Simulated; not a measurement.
# Ba4Sb2, r2SCAN: a self-consistent calculation at fixed positions

Program: an electronic-structure code (development build), plane waves with its own PAW datasets. The cell is a known structure type with other elements put in, then strained and with its atoms displaced. It was generated, and needn't be a real material.

## Input

Lengths are in Å, energies in eV and positions fractional. Keys for the starting density, mixing and convergence are left out.

```yaml
crystal:
  lattice:
    - [-0.06925, 5.253089, -0.150998]
    - [5.472014, -0.06925, 0.167862]
    - [2.417359, 2.84741, -9.043802]
  atoms:
    - { symbol: Ba, position: [0.560376, 0.017411, 0.011148] }
    - { symbol: Ba, position: [0.969375, 0.511374, 0.998433] }
    - { symbol: Ba, position: [0.260705, 0.37964, 0.374966] }
    - { symbol: Ba, position: [0.652671, 0.689283, 0.669053] }
    - { symbol: Sb, position: [0.143525, 0.136983, 0.742517] }
    - { symbol: Sb, position: [0.865846, 0.910949, 0.258334] }
kpoints:
  mp_grid: { grid: [4, 4, 2], shift: [0.5, 0.5, 0.5] }
magnetization:
  spin_polarized: false
scf:
  occupations: { method: methfessel_paxton, width: 0.0106 }
  lower_state_search: "off"
hamiltonian:
  pseudopotentials: { kind: paw }
  xc: r2scan
basis:
  ecutwfc: 500
```

## Result

- Free energy: -36861.9344 eV per cell, -6143.6557 eV per atom (its zero depends on the PAW datasets)
- Energy extrapolated to zero smearing: -36861.9344 eV per cell
- Valence electrons: 70
- k-points at the start of the run: 16
- Spin: not polarised

Electrons near each atom are the smooth valence density's integral over a sphere (radii in Å: Ba 1.40, Sb 1.40). The spheres may overlap, only waves up to 11 Å⁻¹ are summed, and the values aren't ionic charges.

| Atom | Electrons |
|---|---|
| Ba 1 | 7.44 |
| Ba 2 | 7.41 |
| Ba 3 | 7.32 |
| Ba 4 | 7.32 |
| Sb 5 | 13.20 |
| Sb 6 | 13.16 |

Long-wave Fourier components of the smooth valence density, as the integral over the cell of the density times exp(-iG·r), in electrons:

| h k l | d, Å | Re | Im |
|---|---|---|---|
| 0 0 1 | 9.029 | 5.68 | 0.87 |
| 0 1 0 | 5.319 | 11.5 | -1.53 |
| 0 1 1 | 5.143 | 11.0 | -1.63 |
| 1 0 1 | 5.114 | 11.5 | 2.64 |
| 1 0 0 | 4.964 | 11.9 | 1.98 |
| 0 0 2 | 4.514 | -14.7 | 0.29 |
| 0 1 -1 | 4.174 | -4.90 | 1.67 |
| 1 0 2 | 4.069 | -5.11 | 4.28 |
| 0 1 2 | 3.928 | -9.54 | -2.70 |
| 1 0 -1 | 3.850 | -8.51 | 6.60 |
| 1 -1 0 | 3.828 | 20.1 | 7.05 |
| 1 1 1 | 3.741 | 21.6 | -2.72 |
| 1 -1 1 | 3.635 | -9.62 | -0.57 |
| 1 1 0 | 3.458 | -13.2 | 1.27 |

This state isn't known to be the ground state.
